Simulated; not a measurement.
# Co2N2, r2SCAN: a self-consistent calculation at fixed positions

Program: an electronic-structure code (development build), plane waves with its own PAW datasets. The cell is a known structure type with other elements put in, at an estimated volume. It was generated, and needn't be a real material.

## Input

Lengths are in Å, energies in eV and positions fractional. Keys for the starting density, mixing and convergence are left out.

```yaml
crystal:
  lattice:
    - [4.15707771, 2.07853885, 2.07853885]
    - [2.07853885, 4.15707771, 2.07853885]
    - [2.07853885, 2.07853885, 4.15707771]
  atoms:
    - { symbol: Co, position: [0.0, 0.0, 0.0], spin: 4.0 }
    - { symbol: Co, position: [0.5, 0.5, 0.5], spin: 4.0 }
    - { symbol: "N", position: [0.25, 0.25, 0.25] }
    - { symbol: "N", position: [0.75, 0.75, 0.75] }
kpoints:
  mp_grid: { grid: [7, 7, 7], shift: [0.0, 0.0, 0.0] }
magnetization:
  spin_polarized: true
scf:
  occupations: { method: fermi_dirac }
hamiltonian:
  pseudopotentials: { kind: paw }
  xc: r2scan
basis:
  ecutwfc: 500
```

## Result

- Free energy: -11030.9656 eV per cell, -2757.7414 eV per atom (its zero depends on the PAW datasets)
- Energy extrapolated to zero smearing: -11030.9394 eV per cell
- Valence electrons: 44
- k-points at the start of the run: 172 (the crystal's symmetry wasn't imposed)
- Spin: collinear, with every site's spin moment under 0.01 μB

Electrons near each atom are the smooth valence density's integral over a sphere (radii in Å: Co 1.39, N 1.02). The spheres may overlap, only waves up to 11 Å⁻¹ are summed, and the values aren't ionic charges.

| Atom | Electrons |
|---|---|
| Co 1 | 17.01 |
| Co 2 | 17.01 |
| N 3 | 4.86 |
| N 4 | 4.86 |

Long-wave Fourier components of the smooth valence density, as its integral over the cell times exp(-iG·r), in electrons:

| h k l | d, Å | Re | Im |
|---|---|---|---|
| 0 1 1 | 2.400 | 16.6 | 0.00 |
| 1 0 1 | 2.400 | 16.6 | 0.00 |
| 1 1 0 | 2.400 | 16.6 | 0.00 |
| 2 2 2 | 2.400 | 16.6 | 0.00 |
| 1 1 2 | 2.079 | 24.1 | 0.00 |
| 1 2 1 | 2.079 | 24.1 | 0.00 |
| 2 1 1 | 2.079 | 24.1 | 0.00 |
| 0 1 -1 | 1.470 | 15.8 | 0.00 |
| 1 0 -1 | 1.470 | 15.8 | 0.00 |
| 1 -1 0 | 1.470 | 15.8 | 0.00 |
| 2 3 3 | 1.470 | 15.7 | 0.00 |
| 3 2 3 | 1.470 | 15.7 | 0.00 |
| 3 3 2 | 1.470 | 15.7 | 0.00 |
| 0 0 2 | 1.253 | 9.90 | 0.00 |

This state isn't known to be the ground state.
